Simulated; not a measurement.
# Ba3V2O8, PBEsol: a self-consistent calculation at fixed positions

Program: an electronic-structure code (development build), plane waves with its own PAW datasets. The cell matches entry 9008192 of the Crystallography Open Database, at 0.999 times its volume per atom.

## Input

Lengths are in Å, energies in eV and positions fractional. Keys for the starting density, mixing and convergence are left out.

```yaml
crystal:
  lattice:
    - [7.83527205, 0.0, 0.0]
    - [5.71727914, 5.35762846, 0.0]
    - [5.71727914, 2.26017155, 4.85754874]
  atoms:
    - { symbol: Ba, position: [0.0, 0.0, 0.0] }
    - { symbol: Ba, position: [0.20525, 0.20525, 0.20525] }
    - { symbol: Ba, position: [0.79475, 0.79475, 0.79475] }
    - { symbol: V, position: [0.40758, 0.40758, 0.40758] }
    - { symbol: V, position: [0.59242, 0.59242, 0.59242] }
    - { symbol: O, position: [0.3278, 0.3278, 0.3278] }
    - { symbol: O, position: [0.6722, 0.6722, 0.6722] }
    - { symbol: O, position: [0.2735, 0.2735, 0.7566] }
    - { symbol: O, position: [0.7566, 0.2735, 0.2735] }
    - { symbol: O, position: [0.2735, 0.7566, 0.2735] }
    - { symbol: O, position: [0.7265, 0.7265, 0.2434] }
    - { symbol: O, position: [0.7265, 0.2434, 0.7265] }
    - { symbol: O, position: [0.2434, 0.7265, 0.7265] }
kpoints:
  mp_grid: { grid: [4, 4, 4], shift: [0.0, 0.0, 0.0] }
magnetization:
  spin_polarized: false
scf:
  occupations: { method: cold, width: 0.029 }
  lower_state_search: "off"
hamiltonian:
  pseudopotentials: { kind: paw }
  xc: pbesol
basis:
  ecutwfc: 420
```

## Result

- Free energy: -27863.0257 eV per cell, -2143.3097 eV per atom (its zero depends on the PAW datasets)
- Energy extrapolated to zero smearing: -27863.0257 eV per cell
- Valence electrons: 104
- k-points at the start of the run: 13
- Spin: not polarised

Electrons near each atom are the smooth valence density's integral over a sphere (radii in Å: Ba 1.40, V 1.40, O 0.95). The spheres may overlap, only waves up to 11 Å⁻¹ are summed, and the values aren't ionic charges.

| Atom | Electrons |
|---|---|
| Ba 1 | 7.35 |
| Ba 2 | 7.37 |
| Ba 3 | 7.37 |
| V 4 | 15.02 |
| V 5 | 15.02 |
| O 6 | 5.67 |
| O 7 | 5.67 |
| O 8 | 5.70 |
| O 9 | 5.70 |
| O 10 | 5.70 |
| O 11 | 5.70 |
| O 12 | 5.70 |
| O 13 | 5.70 |

Long-wave Fourier components of the smooth valence density, as its integral over the cell times exp(-iG·r), in electrons:

| h k l | d, Å | Re | Im |
|---|---|---|---|
| 1 1 1 | 7.094 | 0.10 | 0.00 |
| 1 0 0 | 4.858 | -15.7 | 0.00 |
| 0 0 1 | 4.858 | -15.7 | 0.00 |
| 0 1 0 | 4.858 | -15.7 | 0.00 |
| 0 1 1 | 4.517 | 8.90 | 0.00 |
| 1 0 1 | 4.517 | 8.90 | 0.00 |
| 1 1 0 | 4.517 | 8.90 | 0.00 |
| 2 1 1 | 3.639 | -16.1 | 0.00 |
| 1 1 2 | 3.639 | -16.1 | 0.00 |
| 1 2 1 | 3.639 | -16.1 | 0.00 |
| 2 2 2 | 3.547 | -25.1 | 0.00 |
| 2 1 2 | 3.238 | 18.4 | 0.00 |
| 1 2 2 | 3.238 | 18.4 | 0.00 |
| 2 2 1 | 3.238 | 18.4 | 0.00 |

This state isn't known to be the ground state.
